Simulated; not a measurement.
# EuNi9Mg, PBE: a self-consistent calculation at fixed positions

Program: an electronic-structure code (development build), plane waves with its own PAW datasets. The cell is a crystal's, with a point defect. It was generated, and needn't be a real material.

## Input

Lengths are in Å, energies in eV and positions fractional. Keys for the starting density, mixing and convergence are left out.

```yaml
crystal:
  lattice:
    - [4.890679, 0.013437, -0.073517]
    - [-2.433703, 4.363492, 0.027524]
    - [-0.126576, -2.930703, 8.062838]
  atoms:
    - { symbol: Eu, position: [0.946403, 0.950557, 0.000295] }
    - { symbol: Ni, position: [0.511989, 0.005478, 0.494464] }
    - { symbol: Ni, position: [0.65791, 0.328426, 0.984514] }
    - { symbol: Ni, position: [0.316642, 0.691985, 0.000489] }
    - { symbol: Ni, position: [0.587595, 0.694727, 0.238389] }
    - { symbol: Ni, position: [0.669833, 0.263886, 0.277873] }
    - { symbol: Ni, position: [0.122583, 0.771588, 0.283585] }
    - { symbol: Ni, position: [0.394545, 0.378009, 0.73137] }
    - { symbol: Ni, position: [0.819665, 0.268563, 0.716232] }
    - { symbol: Ni, position: [0.372007, 0.777984, 0.764496] }
    - { symbol: Mg, position: [0.115484, 0.260997, 0.437506] }
kpoints:
  mp_grid: { grid: [4, 5, 3], shift: [0.0, 0.0, 0.5] }
magnetization:
  spin_polarized: false
scf:
  occupations: { method: fermi_dirac }
  lower_state_search: "off"
hamiltonian:
  pseudopotentials: { kind: paw }
  xc: pbe
basis:
  ecutwfc: 420
```

## Result

- Free energy: -63238.3973 eV per cell, -5748.9452 eV per atom (its zero depends on the PAW datasets)
- Energy extrapolated to zero smearing: -63237.6981 eV per cell
- Valence electrons: 189
- k-points at the start of the run: 31
- Spin: not polarised

Electrons near each atom are the smooth valence density's integral over a sphere (radii in Å: Eu 1.40, Ni 1.38, Mg 1.40). The spheres may overlap, only waves up to 11 Å⁻¹ are summed, and the values aren't ionic charges.

| Atom | Electrons |
|---|---|
| Eu 1 | 14.86 |
| Ni 2 | 17.97 |
| Ni 3 | 17.60 |
| Ni 4 | 17.78 |
| Ni 5 | 17.70 |
| Ni 6 | 17.55 |
| Ni 7 | 17.77 |
| Ni 8 | 17.92 |
| Ni 9 | 17.87 |
| Ni 10 | 18.02 |
| Mg 11 | 9.08 |

Long-wave Fourier components of the smooth valence density, as its integral over the cell times exp(-iG·r), in electrons:

| h k l | d, Å | Re | Im |
|---|---|---|---|
| 0 0 1 | 8.054 | 14.5 | -2.48 |
| 0 1 -1 | 4.303 | -37.9 | 25.9 |
| 1 -1 0 | 4.210 | -38.6 | 5.11 |
| 1 0 0 | 4.191 | -38.3 | 2.99 |
| 0 1 0 | 4.104 | -1.08 | -0.36 |
| 1 0 -1 | 4.067 | -10.7 | 13.4 |
| 0 0 2 | 4.027 | -23.9 | 11.7 |
| 1 -1 1 | 3.986 | -9.11 | -8.21 |
| 0 1 -2 | 3.548 | 28.1 | -9.66 |
| 1 -1 -1 | 3.520 | 26.6 | 0.30 |
| 1 0 1 | 3.445 | 16.3 | -5.08 |
| 1 0 -2 | 3.248 | 3.27 | -6.68 |
| 0 1 1 | 3.235 | 6.70 | 10.9 |
| 1 -1 2 | 3.157 | 7.28 | -6.62 |

This state isn't known to be the ground state.
